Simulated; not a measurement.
# BaSi2O5Cu, r2SCAN: a self-consistent calculation at fixed positions

Program: an electronic-structure code (development build), plane waves with its own PAW datasets. The cell is a known structure type with other elements put in, at an estimated volume. It was generated, and needn't be a real material.

## Input

Lengths are in Å, energies in eV and positions fractional. Keys for the starting density, mixing and convergence are left out.

```yaml
crystal:
  lattice:
    - [3.41838384, 4.83106881, 0.0]
    - [3.41838384, -4.83106881, 0.0]
    - [0.44776871, 0.0, -4.16238432]
  atoms:
    - { symbol: Ba, position: [0.0, 0.0, 0.0] }
    - { symbol: Si, position: [0.4879, 0.8705, 0.6] }
    - { symbol: Si, position: [0.1295, 0.5121, 0.4] }
    - { symbol: O, position: [0.238, 0.762, 0.5] }
    - { symbol: O, position: [0.5411, 0.0853, 0.757] }
    - { symbol: O, position: [0.9147, 0.4589, 0.243] }
    - { symbol: O, position: [0.6666, 0.7608, 0.535] }
    - { symbol: O, position: [0.2392, 0.3334, 0.465] }
    - { symbol: Cu, position: [0.5898, 0.4102, 0.5] }
kpoints:
  mp_grid: { grid: [3, 3, 4], shift: [0.0, 0.0, 0.5] }
magnetization:
  spin_polarized: false
scf:
  occupations: { method: fermi_dirac }
  lower_state_search: "off"
hamiltonian:
  pseudopotentials: { kind: paw }
  xc: r2scan
basis:
  ecutwfc: 500
```

## Result

- Free energy: -16718.3883 eV per cell, -1857.5987 eV per atom (its zero depends on the PAW datasets)
- Energy extrapolated to zero smearing: -16718.3786 eV per cell
- Valence electrons: 67
- k-points at the start of the run: 12
- Spin: not polarised

Electrons near each atom are the smooth valence density's integral over a sphere (radii in Å: Ba 1.40, Si 1.40, O 0.95, Cu 1.40). The spheres may overlap, only waves up to 11 Å⁻¹ are summed, and the values aren't ionic charges.

| Atom | Electrons |
|---|---|
| Ba 1 | 7.28 |
| Si 2 | 8.99 |
| Si 3 | 8.99 |
| O 4 | 6.19 |
| O 5 | 5.98 |
| O 6 | 5.98 |
| O 7 | 6.00 |
| O 8 | 6.00 |
| Cu 9 | 18.77 |

Long-wave Fourier components of the smooth valence density, as its integral over the cell times exp(-iG·r), in electrons:

| h k l | d, Å | Re | Im |
|---|---|---|---|
| 0 1 0 | 5.559 | -11.3 | -5.32 |
| 1 0 0 | 5.559 | -11.3 | 5.32 |
| 1 -1 0 | 4.831 | 3.28 | -9.99 |
| 0 0 1 | 4.162 | -28.8 | 0.00 |
| 0 1 1 | 3.481 | 18.1 | 12.9 |
| 1 0 1 | 3.481 | 18.1 | -12.9 |
| 1 1 0 | 3.399 | 7.05 | 0.00 |
| 0 1 -1 | 3.200 | 19.5 | -8.59 |
| 1 0 -1 | 3.200 | 19.5 | 8.59 |
| 1 -1 1 | 3.153 | -4.87 | 7.73 |
| 1 -1 -1 | 3.153 | -4.87 | 7.73 |
| 1 -2 0 | 2.910 | 4.76 | 14.2 |
| 2 -1 0 | 2.910 | 4.76 | 14.2 |
| 1 1 1 | 2.782 | -12.0 | 0.00 |

This state isn't known to be the ground state.
